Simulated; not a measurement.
# Cu2P2S2, HSE06: a self-consistent calculation at fixed positions

Program: an electronic-structure code (development build), plane waves with its own PAW datasets. The cell is a known structure type with other elements put in, at an estimated volume. It was generated, and needn't be a real material.

## Input

Lengths are in Å, energies in eV and positions fractional. Keys for the starting density, mixing and convergence are left out.

```yaml
crystal:
  lattice:
    - [4.676386, 0.0, 0.0]
    - [0.0, 5.615885, 0.0]
    - [0.0, 0.0, 3.462425]
  atoms:
    - { symbol: Cu, position: [0.2806, 0.0, 0.0], spin: 1.0 }
    - { symbol: Cu, position: [0.7194, 0.5, 0.5], spin: 1.0 }
    - { symbol: P, position: [0.0412, 0.374, 0.0] }
    - { symbol: P, position: [0.9588, 0.874, 0.5] }
    - { symbol: S, position: [0.454, 0.6337, 0.0] }
    - { symbol: S, position: [0.546, 0.1337, 0.5] }
kpoints:
  mp_grid: { grid: [2, 2, 3], shift: [0, 0, 0] }
magnetization:
  spin_polarized: true
scf:
  occupations: { method: gaussian, width: 0.0801 }
hamiltonian:
  pseudopotentials: { kind: paw }
  xc: hse06
basis:
  ecutwfc: 420
```

## Result

The hybrid ran on the mesh above. Its free energy and density were then corrected to a 4×3×5 mesh, by adding the change that a PBE run showed between the two meshes.

- Free energy: -16564.3019 eV per cell, -2760.7170 eV per atom (its zero depends on the PAW datasets)
- Valence electrons: 60
- k-points at the start of the run: 8
- Spin: collinear, with every site's spin moment under 0.01 μB

Electrons near each atom are the smooth valence density's integral over a sphere (radii in Å: Cu 1.40, P 1.39, S 1.32). The spheres may overlap, only waves up to 11 Å⁻¹ are summed, and the values aren't ionic charges.

| Atom | Electrons |
|---|---|
| Cu 1 | 19.22 |
| Cu 2 | 19.22 |
| P 3 | 4.30 |
| P 4 | 4.30 |
| S 5 | 5.46 |
| S 6 | 5.46 |

Long-wave Fourier components of the smooth valence density, as its integral over the cell times exp(-iG·r), in electrons:

| h k l | d, Å | Re | Im |
|---|---|---|---|
| 1 0 0 | 4.676 | -8.34 | 0.00 |
| 1 1 0 | 3.594 | 0.57 | -28.6 |
| 1 -1 0 | 3.594 | -0.57 | -28.6 |
| 0 1 1 | 2.947 | 23.4 | 1.43 |
| 0 1 -1 | 2.947 | 23.4 | 1.43 |
| 0 2 0 | 2.808 | 27.7 | -1.74 |
| 1 0 1 | 2.783 | 0.00 | -29.6 |
| 1 0 -1 | 2.783 | 0.00 | -29.6 |
| 1 1 1 | 2.493 | -4.12 | -3.81 |
| 1 1 -1 | 2.493 | -4.12 | -3.81 |
| 1 -1 1 | 2.493 | -4.12 | 3.81 |
| 1 -1 -1 | 2.493 | -4.12 | 3.81 |
| 1 2 0 | 2.407 | -4.62 | 4.76 |
| 1 -2 0 | 2.407 | -4.62 | -4.76 |

This state isn't known to be the ground state.
